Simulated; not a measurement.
# Rb2I2O6, PBE: a self-consistent calculation at fixed positions

Program: an electronic-structure code (development build), plane waves with its own PAW datasets. The cell is strained, with displaced atoms. It was generated, and needn't be a real material.

## Input

Lengths are in Å, energies in eV and positions fractional. Keys for the starting density, mixing and convergence are left out.

```yaml
crystal:
  lattice:
    - [4.613442, 0.104266, -4.618796]
    - [-0.007446, 4.759088, -0.111712]
    - [4.570775, -0.119158, 4.576129]
  atoms:
    - { symbol: Rb, position: [0.001169, 0.998938, 0.989903] }
    - { symbol: Rb, position: [0.502605, 0.005273, 0.50439] }
    - { symbol: I, position: [0.001049, 0.494492, 0.49801] }
    - { symbol: I, position: [0.494055, 0.504212, 0.996451] }
    - { symbol: O, position: [0.248485, 0.49088, 0.247013] }
    - { symbol: O, position: [0.75253, 0.506335, 0.757997] }
    - { symbol: O, position: [0.256545, 0.502152, 0.747777] }
    - { symbol: O, position: [0.746612, 0.495763, 0.251313] }
    - { symbol: O, position: [0.995781, 0.995976, 0.504419] }
    - { symbol: O, position: [0.5025, 0.010248, 0.002067] }
kpoints:
  mp_grid: { grid: [3, 4, 3], shift: [0.5, 0.5, 0.5] }
magnetization:
  spin_polarized: false
scf:
  occupations: { method: fermi_dirac }
  lower_state_search: "off"
hamiltonian:
  pseudopotentials: { kind: paw }
  xc: pbe
basis:
  ecutwfc: 420
```

## Result

- Free energy: -24954.2091 eV per cell, -2495.4209 eV per atom (its zero depends on the PAW datasets)
- Energy extrapolated to zero smearing: -24954.1786 eV per cell
- Valence electrons: 88
- k-points at the start of the run: 18
- Spin: not polarised

Electrons near each atom are the smooth valence density's integral over a sphere (radii in Å: Rb 1.40, I 1.40, O 0.95). The spheres may overlap, only waves up to 11 Å⁻¹ are summed, and the values aren't ionic charges.

| Atom | Electrons |
|---|---|
| Rb 1 | 7.45 |
| Rb 2 | 7.45 |
| I 3 | 14.61 |
| I 4 | 14.64 |
| O 5 | 5.44 |
| O 6 | 5.43 |
| O 7 | 5.45 |
| O 8 | 5.43 |
| O 9 | 5.40 |
| O 10 | 5.40 |

Long-wave Fourier components of the smooth valence density, as the integral over the cell of the density times exp(-iG·r), in electrons:

| h k l | d, Å | Re | Im |
|---|---|---|---|
| 1 0 0 | 6.526 | -0.20 | -0.31 |
| 0 0 1 | 6.465 | 0.25 | 0.88 |
| 0 1 0 | 4.755 | -24.2 | -0.65 |
| 1 0 -1 | 4.593 | -24.0 | -0.32 |
| 1 0 1 | 4.592 | -24.0 | -0.48 |
| 1 1 0 | 3.902 | -0.09 | 0.73 |
| 0 1 -1 | 3.898 | 0.48 | 0.02 |
| 1 -1 0 | 3.787 | 0.46 | 0.80 |
| 0 1 1 | 3.766 | -0.95 | 0.91 |
| 1 1 -1 | 3.385 | 21.5 | -0.69 |
| 1 -1 1 | 3.309 | 21.0 | 0.62 |
| 1 1 1 | 3.297 | 20.9 | 0.95 |
| 2 0 0 | 3.263 | 20.7 | 0.78 |
| 0 0 2 | 3.232 | 20.5 | 0.92 |

This state isn't known to be the ground state.
